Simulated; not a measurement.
# Cs2U2Ag2S6, a composed functional: a self-consistent calculation at fixed positions

Program: an electronic-structure code (development build), plane waves with its own PAW datasets. The cell matches entry 4305436 of the Crystallography Open Database, at 1.038 times its volume per atom.

## Input

Lengths are in Å, energies in eV and positions fractional. Keys for the starting density, mixing and convergence are left out.

```yaml
crystal:
  lattice:
    - [4.149513, 0.0, 0.0]
    - [2.074757, -7.678959, 0.0]
    - [0.0, 0.0, -10.636532]
  atoms:
    - { symbol: Cs, position: [0.74083, 0.51834, 0.75] }
    - { symbol: Cs, position: [0.25917, 0.48166, 0.25] }
    - { symbol: U, position: [0.0, 0.0, 0.0] }
    - { symbol: U, position: [0.0, 0.0, 0.5] }
    - { symbol: Ag, position: [0.45546, 0.08908, 0.75] }
    - { symbol: Ag, position: [0.54454, 0.91092, 0.25] }
    - { symbol: S, position: [0.05573, 0.88854, 0.75] }
    - { symbol: S, position: [0.94427, 0.11146, 0.25] }
    - { symbol: S, position: [0.38196, 0.23608, 0.96189] }
    - { symbol: S, position: [0.61804, 0.76392, 0.46189] }
    - { symbol: S, position: [0.61804, 0.76392, 0.03811] }
    - { symbol: S, position: [0.38196, 0.23608, 0.53811] }
kpoints:
  mp_grid: { grid: [5, 3, 2], shift: [0.0, 0.0, 0.5] }
magnetization:
  spin_polarized: false
scf:
  occupations: { method: fermi_dirac }
  lower_state_search: "off"
hamiltonian:
  pseudopotentials: { kind: paw }
  xc: { exchange: { slater: 0.83, pbe: 0.17 }, correlation: lyp }
basis:
  ecutwfc: 420
```

## Result

- Free energy: -58340.0857 eV per cell, -4861.6738 eV per atom (its zero depends on the PAW datasets)
- Energy extrapolated to zero smearing: -58339.6546 eV per cell
- Valence electrons: 120
- k-points at the start of the run: 8
- Spin: not polarised

Electrons near each atom are the smooth valence density's integral over a sphere (radii in Å: Cs 1.40, U 1.40, Ag 1.40, S 1.32). The spheres may overlap, only waves up to 11 Å⁻¹ are summed, and the values aren't ionic charges.

| Atom | Electrons |
|---|---|
| Cs 1 | 6.65 |
| Cs 2 | 6.65 |
| U 3 | 10.82 |
| U 4 | 10.82 |
| Ag 5 | 18.13 |
| Ag 6 | 18.13 |
| S 7 | 5.32 |
| S 8 | 5.32 |
| S 9 | 5.29 |
| S 10 | 5.29 |
| S 11 | 5.29 |
| S 12 | 5.29 |

Long-wave Fourier components of the smooth valence density, as the integral over the cell of the density times exp(-iG·r), in electrons:

| h k l | d, Å | Re | Im |
|---|---|---|---|
| 0 1 0 | 7.679 | 49.0 | 0.00 |
| 0 1 1 | 6.226 | 14.9 | 0.00 |
| 0 1 -1 | 6.226 | -14.9 | 0.00 |
| 0 0 2 | 5.318 | -17.7 | 0.00 |
| 0 1 2 | 4.372 | -3.80 | 0.00 |
| 0 1 -2 | 4.372 | -3.80 | 0.00 |
| 1 1 0 | 4.006 | -17.5 | 0.00 |
| 1 0 0 | 4.006 | -17.5 | 0.00 |
| 0 2 0 | 3.840 | 23.2 | 0.00 |
| 1 0 1 | 3.749 | 4.10 | 0.00 |
| 1 0 -1 | 3.749 | -4.10 | 0.00 |
| 1 1 1 | 3.749 | -4.10 | 0.00 |
| 1 1 -1 | 3.749 | 4.10 | 0.00 |
| 0 2 1 | 3.611 | 21.1 | 0.00 |

This state isn't known to be the ground state.
